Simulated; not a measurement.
# H6FeSn, PBEsol: a self-consistent calculation at fixed positions

Program: an electronic-structure code (development build), plane waves with its own PAW datasets. The cell is a known structure type with other elements put in, then strained and with its atoms displaced. It was generated, and needn't be a real material.

## Input

Lengths are in Å, energies in eV and positions fractional. Keys for the starting density, mixing and convergence are left out.

```yaml
crystal:
  lattice:
    - [4.91391, 0.073996, 0.044643]
    - [-2.392873, 4.116826, -0.012353]
    - [-2.395884, 1.357849, 4.421966]
  atoms:
    - { symbol: H, position: [0.423117, 0.999623, 0.233001] }
    - { symbol: H, position: [0.038832, 0.199104, 0.257807] }
    - { symbol: H, position: [0.807332, 0.579149, 0.225835] }
    - { symbol: H, position: [0.603755, 0.038843, 0.754903] }
    - { symbol: H, position: [0.984335, 0.809226, 0.744138] }
    - { symbol: H, position: [0.175592, 0.419, 0.760617] }
    - { symbol: Fe, position: [0.489414, 0.505406, 0.484357] }
    - { symbol: Sn, position: [0.971468, 0.95822, 0.015964] }
kpoints:
  mp_grid: { grid: [5, 5, 4], shift: [0.5, 0.0, 0.0] }
magnetization:
  spin_polarized: false
scf:
  occupations: { method: fermi_dirac }
  lower_state_search: "off"
hamiltonian:
  pseudopotentials: { kind: paw }
  xc: pbesol
basis:
  ecutwfc: 420
```

## Result

- Free energy: -10484.8449 eV per cell, -1310.6056 eV per atom (its zero depends on the PAW datasets)
- Energy extrapolated to zero smearing: -10484.6970 eV per cell
- Valence electrons: 36
- k-points at the start of the run: 51
- Spin: not polarised

Electrons near each atom are the smooth valence density's integral over a sphere (radii in Å: H 0.66, Fe 1.40, Sn 1.40). The spheres may overlap, only waves up to 11 Å⁻¹ are summed, and the values aren't ionic charges.

| Atom | Electrons |
|---|---|
| H 1 | 0.57 |
| H 2 | 0.60 |
| H 3 | 0.67 |
| H 4 | 0.61 |
| H 5 | 0.58 |
| H 6 | 0.55 |
| Fe 7 | 14.88 |
| Sn 8 | 12.49 |

Long-wave Fourier components of the smooth valence density, as its integral over the cell times exp(-iG·r), in electrons:

| h k l | d, Å | Re | Im |
|---|---|---|---|
| 0 0 1 | 4.440 | -2.71 | -2.32 |
| 1 0 0 | 4.101 | -2.24 | 0.93 |
| 1 -1 -1 | 3.967 | -2.28 | 0.18 |
| 0 1 0 | 3.959 | -2.64 | 2.78 |
| 1 0 -1 | 3.575 | 20.9 | 2.06 |
| 1 -1 0 | 3.557 | 21.0 | 0.43 |
| 0 1 1 | 3.530 | 20.8 | 2.33 |
| 1 0 1 | 2.653 | 17.7 | 2.46 |
| 0 1 -1 | 2.592 | 17.2 | 1.14 |
| 1 -1 -2 | 2.586 | 18.1 | -0.17 |
| 2 -1 -1 | 2.456 | 15.2 | 2.23 |
| 1 1 0 | 2.444 | 14.4 | 3.27 |
| 1 -2 -1 | 2.381 | 14.6 | -1.20 |
| 1 -1 1 | 2.259 | -3.84 | -3.22 |

This state isn't known to be the ground state.
